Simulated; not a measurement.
# B2Be4O6F2, a composed functional: a self-consistent calculation at fixed positions

Program: an electronic-structure code (development build), plane waves with its own PAW datasets. The cell is a slab in vacuum. It was generated, and needn't be a real material.

## Input

Lengths are in Å, energies in eV and positions fractional. Keys for the starting density, mixing and convergence are left out.

```yaml
crystal:
  lattice:
    - [4.39246, 0.0, 0.0]
    - [-1.882681, -8.517496, 0.0]
    - [0.0, 0.0, 20.23804922]
  atoms:
    - { symbol: B, position: [0.343476, 0.314071, 0.57425169] }
    - { symbol: B, position: [0.077036, 0.776198, 0.48398772] }
    - { symbol: Be, position: [0.325034, 0.325513, 0.44560651] }
    - { symbol: Be, position: [0.795134, 0.234875, 0.51565239] }
    - { symbol: Be, position: [0.517695, 0.690305, 0.42000096] }
    - { symbol: Be, position: [0.607597, 0.86028, 0.54079504] }
    - { symbol: O, position: [0.641603, 0.316727, 0.57999905] }
    - { symbol: O, position: [0.642656, 0.267324, 0.44565937] }
    - { symbol: O, position: [0.170295, 0.294652, 0.51949594] }
    - { symbol: O, position: [0.756017, 0.780614, 0.48374373] }
    - { symbol: O, position: [0.210151, 0.75139, 0.42134426] }
    - { symbol: O, position: [0.216409, 0.799513, 0.54056528] }
    - { symbol: F, position: [0.428145, 0.513203, 0.43381426] }
    - { symbol: F, position: [0.695789, 0.042105, 0.53081375] }
kpoints:
  mp_grid: { grid: [4, 2, 1], shift: [0.0, 0.5, 0.0] }
magnetization:
  spin_polarized: false
scf:
  occupations: { method: cold, width: 0.0257 }
  lower_state_search: "off"
hamiltonian:
  pseudopotentials: { kind: paw }
  xc: { exchange: r2scan, correlation: pbe }
efield:
  axis: 3
  dipole_correction: true
basis:
  ecutwfc: 500
```

## Result

- Free energy: -5727.4183 eV per cell, -409.1013 eV per atom (its zero depends on the PAW datasets)
- Energy extrapolated to zero smearing: -5727.4183 eV per cell
- Valence electrons: 64
- k-points at the start of the run: 4
- Spin: not polarised

Electrons near each atom are the smooth valence density's integral over a sphere (radii in Å: B 1.15, Be 1.31, O 0.95, F 0.96). The spheres may overlap, only waves up to 11 Å⁻¹ are summed, and the values aren't ionic charges.

| Atom | Electrons |
|---|---|
| B 1 | 4.55 |
| B 2 | 5.31 |
| Be 3 | 3.61 |
| Be 4 | 4.16 |
| Be 5 | 3.88 |
| Be 6 | 3.88 |
| O 7 | 5.90 |
| O 8 | 5.77 |
| O 9 | 6.02 |
| O 10 | 6.00 |
| O 11 | 5.92 |
| O 12 | 6.00 |
| F 13 | 6.85 |
| F 14 | 6.83 |

Long-wave Fourier components of the smooth valence density, as the integral over the cell of the density times exp(-iG·r), in electrons:

| h k l | d, Å | Re | Im |
|---|---|---|---|
| 0 0 1 | 20.238 | -59.8 | -1.77 |
| 0 0 2 | 10.119 | 48.5 | 2.96 |
| 0 1 0 | 8.518 | -2.49 | -0.84 |
| 0 1 1 | 7.851 | 6.69 | 4.00 |
| 0 1 -1 | 7.851 | -3.52 | -2.81 |
| 0 0 3 | 6.746 | -32.8 | -3.14 |
| 0 1 2 | 6.516 | -7.76 | -6.36 |
| 0 1 -2 | 6.516 | 9.46 | 6.45 |
| 0 1 3 | 5.288 | 5.47 | 7.75 |
| 0 1 -3 | 5.288 | -13.6 | -9.55 |
| 0 0 4 | 5.059 | 16.4 | 2.15 |
| 0 1 4 | 4.350 | -0.79 | -8.13 |
| 0 1 -4 | 4.350 | 14.9 | 11.6 |
| 1 0 0 | 4.289 | -10.4 | 0.37 |

This state isn't known to be the ground state.
